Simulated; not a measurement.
# AgNa2Pr, PBE: a self-consistent calculation at fixed positions

Program: an electronic-structure code (development build), plane waves with its own PAW datasets. The cell is a known structure type with other elements put in, then strained and with its atoms displaced. It was generated, and needn't be a real material.

## Input

Lengths are in Å, energies in eV and positions fractional. Keys for the starting density, mixing and convergence are left out.

```yaml
crystal:
  lattice:
    - [0.007872, 3.811338, 3.781469]
    - [3.901763, 0.008795, 3.780546]
    - [3.938289, 3.846941, -0.027731]
  atoms:
    - { symbol: Ag, position: [0.032702, 0.027917, 0.966835] }
    - { symbol: Na, position: [0.256786, 0.252642, 0.251243] }
    - { symbol: Na, position: [0.705714, 0.749319, 0.792227] }
    - { symbol: Pr, position: [0.532655, 0.506, 0.453705] }
kpoints:
  mp_grid: { grid: [4, 4, 4], shift: [0.0, 0.0, 0.5] }
magnetization:
  spin_polarized: false
scf:
  occupations: { method: fermi_dirac }
  lower_state_search: "off"
hamiltonian:
  pseudopotentials: { kind: paw }
  xc: pbe
basis:
  ecutwfc: 420
```

## Result

- Free energy: -17495.8070 eV per cell, -4373.9517 eV per atom (its zero depends on the PAW datasets)
- Energy extrapolated to zero smearing: -17495.4584 eV per cell
- Valence electrons: 50
- k-points at the start of the run: 32
- Spin: not polarised

Electrons near each atom are the smooth valence density's integral over a sphere (radii in Å: Ag 1.40, Na 1.40, Pr 1.40). The spheres may overlap, only waves up to 11 Å⁻¹ are summed, and the values aren't ionic charges.

| Atom | Electrons |
|---|---|
| Ag 1 | 17.92 |
| Na 2 | 8.38 |
| Na 3 | 8.40 |
| Pr 4 | 10.38 |

Long-wave Fourier components of the smooth valence density, as its integral over the cell times exp(-iG·r), in electrons:

| h k l | d, Å | Re | Im |
|---|---|---|---|
| 0 0 1 | 4.477 | 9.24 | 0.56 |
| 1 1 1 | 4.434 | 7.69 | -3.12 |
| 1 0 0 | 4.422 | 4.71 | -1.78 |
| 0 1 0 | 4.422 | 6.88 | -2.42 |
| 0 1 1 | 3.916 | 7.73 | 4.42 |
| 1 0 1 | 3.825 | 7.47 | 0.94 |
| 1 1 0 | 3.795 | 6.45 | -8.77 |
| 1 1 2 | 2.752 | 29.0 | 0.06 |
| 1 0 -1 | 2.735 | 26.9 | -4.04 |
| 1 -1 0 | 2.720 | 28.9 | 0.36 |
| 1 2 1 | 2.715 | 28.5 | -4.31 |
| 0 1 -1 | 2.703 | 27.8 | -4.30 |
| 2 1 1 | 2.684 | 27.8 | -3.87 |
| 0 1 2 | 2.363 | 3.79 | 1.23 |

This state isn't known to be the ground state.
